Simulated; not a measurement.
# Hg2Nd2Cs2Se6, r2SCAN +U: a self-consistent calculation at fixed positions

Program: an electronic-structure code (development build), plane waves with its own PAW datasets. The cell is strained, with displaced atoms. It was generated, and needn't be a real material.

## Input

Lengths are in Å, energies in eV and positions fractional. Keys for the starting density, mixing and convergence are left out.

```yaml
crystal:
  lattice:
    - [4.461761, -0.05324, -0.019529]
    - [2.328095, -8.006737, 0.098891]
    - [0.05062, 0.154241, -11.663678]
  atoms:
    - { symbol: Hg, position: [0.53492, 0.054888, 0.785679] }
    - { symbol: Hg, position: [0.488032, 0.923352, 0.261952] }
    - { symbol: Nd, position: [0.92355, 0.008353, 0.993876] }
    - { symbol: Nd, position: [0.949019, 0.994756, 0.485578] }
    - { symbol: Cs, position: [0.731712, 0.513557, 0.76984] }
    - { symbol: Cs, position: [0.363389, 0.45348, 0.253175] }
    - { symbol: Se, position: [0.364556, 0.248005, 0.952597] }
    - { symbol: Se, position: [0.644773, 0.777273, 0.463641] }
    - { symbol: Se, position: [0.578033, 0.750961, 0.069019] }
    - { symbol: Se, position: [0.382862, 0.275773, 0.56162] }
    - { symbol: Se, position: [0.044672, 0.874621, 0.75143] }
    - { symbol: Se, position: [0.965645, 0.11943, 0.24341] }
kpoints:
  mp_grid: { grid: [4, 3, 2], shift: [0.5, 0.5, 0.5] }
magnetization:
  spin_polarized: false
scf:
  occupations: { method: gaussian, width: 0.0965 }
hamiltonian:
  pseudopotentials: { kind: paw }
  xc: r2scan
  hubbard:
    projectors: all-electron-ortho-atomic
    sites: [{ species: Nd, l: f, u_eff: 6.8 }]
basis:
  ecutwfc: 500
```

## Result

- Free energy: -86591.1364 eV per cell, -7215.9280 eV per atom (its zero depends on the PAW datasets)
- Energy extrapolated to zero smearing: -86591.1150 eV per cell
- Valence electrons: 182
- k-points at the start of the run: 12
- Spin: not polarised

Electrons near each atom are the smooth valence density's integral over a sphere (radii in Å: Hg 1.40, Nd 1.40, Cs 1.40, Se 1.40). The spheres may overlap, only waves up to 11 Å⁻¹ are summed, and the values aren't ionic charges.

| Atom | Electrons |
|---|---|
| Hg 1 | 18.75 |
| Hg 2 | 18.68 |
| Nd 3 | 11.50 |
| Nd 4 | 11.49 |
| Cs 5 | 6.69 |
| Cs 6 | 6.69 |
| Se 7 | 15.16 |
| Se 8 | 15.12 |
| Se 9 | 15.01 |
| Se 10 | 14.89 |
| Se 11 | 15.17 |
| Se 12 | 15.16 |

Eigenvalues of the Hubbard occupation matrices (for one spin):

- Nd 3 4f: 0.00 0.00 0.01 0.01 0.01 0.70 1.00
- Nd 4 4f: 0.00 0.00 0.01 0.01 0.01 0.66 1.00

Long-wave Fourier components of the smooth valence density, as its integral over the cell times exp(-iG·r), in electrons:

| h k l | d, Å | Re | Im |
|---|---|---|---|
| 0 0 1 | 11.660 | 3.92 | -0.78 |
| 0 1 0 | 7.976 | 65.7 | 0.90 |
| 0 1 -1 | 6.668 | -8.12 | -2.34 |
| 0 1 1 | 6.502 | 13.0 | -6.44 |
| 0 0 2 | 5.830 | -7.89 | 7.18 |
| 0 1 -2 | 4.769 | -19.7 | -13.7 |
| 0 1 2 | 4.647 | -13.9 | 9.67 |
| 1 1 0 | 4.323 | -19.5 | 8.30 |
| 1 0 0 | 4.269 | -30.4 | 7.60 |
| 1 1 1 | 4.056 | -31.1 | -6.34 |
| 1 1 -1 | 4.051 | 33.3 | -2.21 |
| 1 0 1 | 4.030 | 0.84 | 0.27 |
| 1 0 -1 | 3.988 | -8.68 | -5.73 |
| 0 2 0 | 3.988 | -2.89 | 12.4 |

This state isn't known to be the ground state.
